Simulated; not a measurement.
# Mo2S6, PBE with spin-orbit coupling: a self-consistent calculation at fixed positions

Program: an electronic-structure code (development build), plane waves with its own PAW datasets. The cell is a known structure type with other elements put in, then strained and with its atoms displaced. It was generated, and needn't be a real material.

## Input

Lengths are in Å, energies in eV and positions fractional. Keys for the starting density, mixing and convergence are left out.

```yaml
crystal:
  lattice:
    - [5.89644, -0.035052, 0.160575]
    - [-2.978576, 4.939828, -0.046979]
    - [-2.819614, 1.691521, 5.066751]
  atoms:
    - { symbol: Mo, position: [0.000722, 0.013514, 0.003025], spin: 2, spin_axis: [-0.46681, 0.28005, 0.83884] }
    - { symbol: Mo, position: [0.49511, 0.478199, 0.511982], spin: 2, spin_axis: [-0.46681, 0.28005, 0.83884] }
    - { symbol: S, position: [0.156069, 0.661374, 0.246874] }
    - { symbol: S, position: [0.361013, 0.238709, 0.250664] }
    - { symbol: S, position: [0.759447, 0.855243, 0.26614] }
    - { symbol: S, position: [0.866397, 0.368086, 0.752975] }
    - { symbol: S, position: [0.652232, 0.743425, 0.748436] }
    - { symbol: S, position: [0.247312, 0.122922, 0.754917] }
kpoints:
  mp_grid: { grid: [4, 4, 4], shift: [0.0, 0.5, 0.0] }
magnetization:
  noncollinear: true
  spin_orbit: true
scf:
  occupations: { method: cold, width: 0.2746 }
hamiltonian:
  pseudopotentials: { kind: paw_fr }
  xc: pbe
total_charge: 1
basis:
  ecutwfc: 420
```

## Result

- Free energy: -15333.2850 eV per cell, -1916.6606 eV per atom (its zero depends on the PAW datasets)
- Energy extrapolated to zero smearing: -15333.2868 eV per cell
- Valence electrons: 63
- k-points at the start of the run: 64
- Spin: spinor wavefunctions, with every site's spin moment under 0.01 μB

Electrons near each atom are the smooth valence density's integral over a sphere (radii in Å: Mo 1.40, S 1.32). The spheres may overlap, only waves up to 11 Å⁻¹ are summed, and the values aren't ionic charges.

| Atom | Electrons |
|---|---|
| Mo 1 | 13.65 |
| Mo 2 | 13.63 |
| S 3 | 5.34 |
| S 4 | 5.60 |
| S 5 | 5.55 |
| S 6 | 5.48 |
| S 7 | 5.49 |
| S 8 | 5.64 |

Long-wave Fourier components of the smooth valence density, as its integral over the cell times exp(-iG·r), in electrons:

| h k l | d, Å | Re | Im |
|---|---|---|---|
| 0 0 1 | 5.130 | -0.17 | 0.66 |
| 1 0 0 | 4.855 | 0.37 | -0.55 |
| 1 -1 -1 | 4.770 | -0.54 | 1.04 |
| 0 1 0 | 4.669 | 0.68 | -1.54 |
| 1 -1 0 | 4.321 | 24.6 | -1.58 |
| 0 1 1 | 4.172 | 23.7 | -1.43 |
| 1 0 -1 | 4.109 | 24.2 | 0.19 |
| 1 0 1 | 3.137 | 12.9 | -0.59 |
| 0 1 -1 | 3.011 | 12.2 | 1.28 |
| 1 -1 -2 | 3.010 | 12.6 | 1.69 |
| 2 -1 -1 | 2.945 | 8.52 | 0.92 |
| 1 -2 -1 | 2.882 | 7.64 | 0.25 |
| 1 1 0 | 2.851 | 8.45 | 0.14 |
| 1 -1 1 | 2.680 | -0.16 | 1.44 |

This state isn't known to be the ground state.
